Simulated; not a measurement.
# Ag2Rb2F8, a composed functional: a self-consistent calculation at fixed positions

Program: an electronic-structure code (development build), plane waves with its own PAW datasets. The cell is a known structure type with other elements put in, then strained and with its atoms displaced. It was generated, and needn't be a real material.

## Input

Lengths are in Å, energies in eV and positions fractional. Keys for the starting density, mixing and convergence are left out.

```yaml
crystal:
  lattice:
    - [0.002211, 5.713471, -0.090506]
    - [5.937993, 0.002211, -0.07496]
    - [3.040933, 2.943362, -5.830948]
  atoms:
    - { symbol: Ag, position: [0.502074, 0.018723, 0.005485] }
    - { symbol: Ag, position: [0.99399, 0.490154, 0.022941] }
    - { symbol: Rb, position: [0.234223, 0.242827, 0.508745] }
    - { symbol: Rb, position: [0.747635, 0.709408, 0.51845] }
    - { symbol: F, position: [0.805253, 0.298346, 0.728773] }
    - { symbol: F, position: [0.260834, 0.44352, 0.744191] }
    - { symbol: F, position: [0.483497, 0.931248, 0.777181] }
    - { symbol: F, position: [0.918992, 0.791004, 0.773592] }
    - { symbol: F, position: [0.701264, 0.55435, 0.223703] }
    - { symbol: F, position: [0.238219, 0.6965, 0.244212] }
    - { symbol: F, position: [0.049903, 0.217859, 0.22058] }
    - { symbol: F, position: [0.541653, 0.083129, 0.236315] }
kpoints:
  mp_grid: { grid: [4, 4, 3], shift: [0.5, 0.0, 0.0] }
magnetization:
  spin_polarized: false
scf:
  occupations: { method: cold, width: 0.0879 }
  lower_state_search: "off"
hamiltonian:
  pseudopotentials: { kind: paw }
  xc: { exchange: b88, correlation: none }
basis:
  ecutwfc: 420
```

## Result

- Free energy: -27948.9394 eV per cell, -2329.0783 eV per atom (its zero depends on the PAW datasets)
- Energy extrapolated to zero smearing: -27948.9394 eV per cell
- Valence electrons: 112
- k-points at the start of the run: 24
- Spin: not polarised

Electrons near each atom are the smooth valence density's integral over a sphere (radii in Å: Ag 1.40, Rb 1.40, F 0.96). The spheres may overlap, only waves up to 11 Å⁻¹ are summed, and the values aren't ionic charges.

| Atom | Electrons |
|---|---|
| Ag 1 | 18.28 |
| Ag 2 | 18.61 |
| Rb 3 | 7.58 |
| Rb 4 | 7.55 |
| F 5 | 6.69 |
| F 6 | 6.64 |
| F 7 | 6.64 |
| F 8 | 6.63 |
| F 9 | 6.70 |
| F 10 | 6.66 |
| F 11 | 6.76 |
| F 12 | 6.66 |

Long-wave Fourier components of the smooth valence density, as the integral over the cell of the density times exp(-iG·r), in electrons:

| h k l | d, Å | Re | Im |
|---|---|---|---|
| 0 0 1 | 5.745 | 22.8 | -1.64 |
| 0 1 1 | 5.329 | 0.52 | 1.12 |
| 0 1 0 | 5.221 | -3.28 | -3.79 |
| 1 0 1 | 5.178 | -3.98 | 2.14 |
| 1 0 0 | 5.053 | -0.06 | 2.32 |
| 1 1 1 | 4.116 | -30.2 | -0.65 |
| 1 -1 0 | 4.115 | -28.4 | 1.64 |
| 1 1 2 | 3.410 | -37.5 | 1.92 |
| 1 -1 1 | 3.353 | -37.7 | 2.69 |
| 1 -1 -1 | 3.338 | -32.2 | -3.90 |
| 1 1 0 | 3.285 | -38.3 | -1.88 |
| 0 1 2 | 3.256 | -4.03 | 4.69 |
| 1 0 2 | 3.227 | 2.54 | -4.56 |
| 0 1 -1 | 3.182 | 4.03 | -2.80 |

This state isn't known to be the ground state.
